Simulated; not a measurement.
# Ge4F3Pt4, r2SCAN: a self-consistent calculation at fixed positions

Program: an electronic-structure code (development build), plane waves with its own PAW datasets. The cell is a known structure type with other elements put in, then strained and with its atoms displaced. It was generated, and needn't be a real material.

## Input

Lengths are in Å, energies in eV and positions fractional. Keys for the starting density, mixing and convergence are left out.

```yaml
crystal:
  lattice:
    - [-0.047497, 6.243656, -0.108168]
    - [3.696902, -0.028085, -0.027104]
    - [1.870046, 3.214789, -6.242741]
  atoms:
    - { symbol: Ge, position: [0.213162, 0.218953, 0.577612] }
    - { symbol: Ge, position: [0.786654, 0.788315, 0.427143] }
    - { symbol: F, position: [0.373813, 0.873732, 0.256988] }
    - { symbol: F, position: [0.62275, 0.122599, 0.757755] }
    - { symbol: Ge, position: [0.693556, 0.507151, 0.998902] }
    - { symbol: Ge, position: [0.314122, 0.497096, 0.003632] }
    - { symbol: Pt, position: [0.375695, 0.673032, 0.655297] }
    - { symbol: Pt, position: [0.966844, 0.672352, 0.658712] }
    - { symbol: Pt, position: [0.619703, 0.323527, 0.347088] }
    - { symbol: Pt, position: [0.030618, 0.34035, 0.348467] }
    - { symbol: F, position: [0.008192, 0.010616, 0.993907] }
kpoints:
  mp_grid: { grid: [4, 5, 3], shift: [0.0, 0.5, 0.0] }
magnetization:
  spin_polarized: false
scf:
  occupations: { method: fermi_dirac }
  lower_state_search: "off"
hamiltonian:
  pseudopotentials: { kind: paw }
  xc: r2scan
basis:
  ecutwfc: 500
```

## Result

- Free energy: -69780.8095 eV per cell, -6343.7100 eV per atom (its zero depends on the PAW datasets)
- Energy extrapolated to zero smearing: -69780.7555 eV per cell
- Valence electrons: 149
- k-points at the start of the run: 31
- Spin: not polarised

Electrons near each atom are the smooth valence density's integral over a sphere (radii in Å: Ge 1.40, F 0.96, Pt 1.40). The spheres may overlap, only waves up to 11 Å⁻¹ are summed, and the values aren't ionic charges.

| Atom | Electrons |
|---|---|
| Ge 1 | 14.42 |
| Ge 2 | 14.36 |
| F 3 | 6.71 |
| F 4 | 6.70 |
| Ge 5 | 13.49 |
| Ge 6 | 13.36 |
| Pt 7 | 17.70 |
| Pt 8 | 17.72 |
| Pt 9 | 17.68 |
| Pt 10 | 17.68 |
| F 11 | 6.69 |

Long-wave Fourier components of the smooth valence density, as its integral over the cell times exp(-iG·r), in electrons:

| h k l | d, Å | Re | Im |
|---|---|---|---|
| 0 0 1 | 6.172 | -26.3 | 0.92 |
| 1 0 1 | 5.649 | 2.06 | 0.99 |
| 1 0 0 | 5.493 | 1.87 | -0.29 |
| 0 1 1 | 3.556 | -24.2 | 0.43 |
| 0 1 0 | 3.526 | -26.0 | 0.25 |
| 1 0 2 | 3.491 | -21.8 | 0.38 |
| 1 0 -1 | 3.381 | -19.8 | -0.51 |
| 1 -1 0 | 3.202 | 8.32 | 0.09 |
| 1 1 1 | 3.159 | 9.62 | -1.04 |
| 2 0 1 | 3.120 | -15.4 | -0.41 |
| 0 0 2 | 3.086 | 9.05 | 1.28 |
| 1 -1 1 | 2.848 | 3.29 | 0.54 |
| 1 1 2 | 2.847 | 1.96 | -1.39 |
| 1 -1 -1 | 2.837 | 3.25 | -1.45 |

This state isn't known to be the ground state.
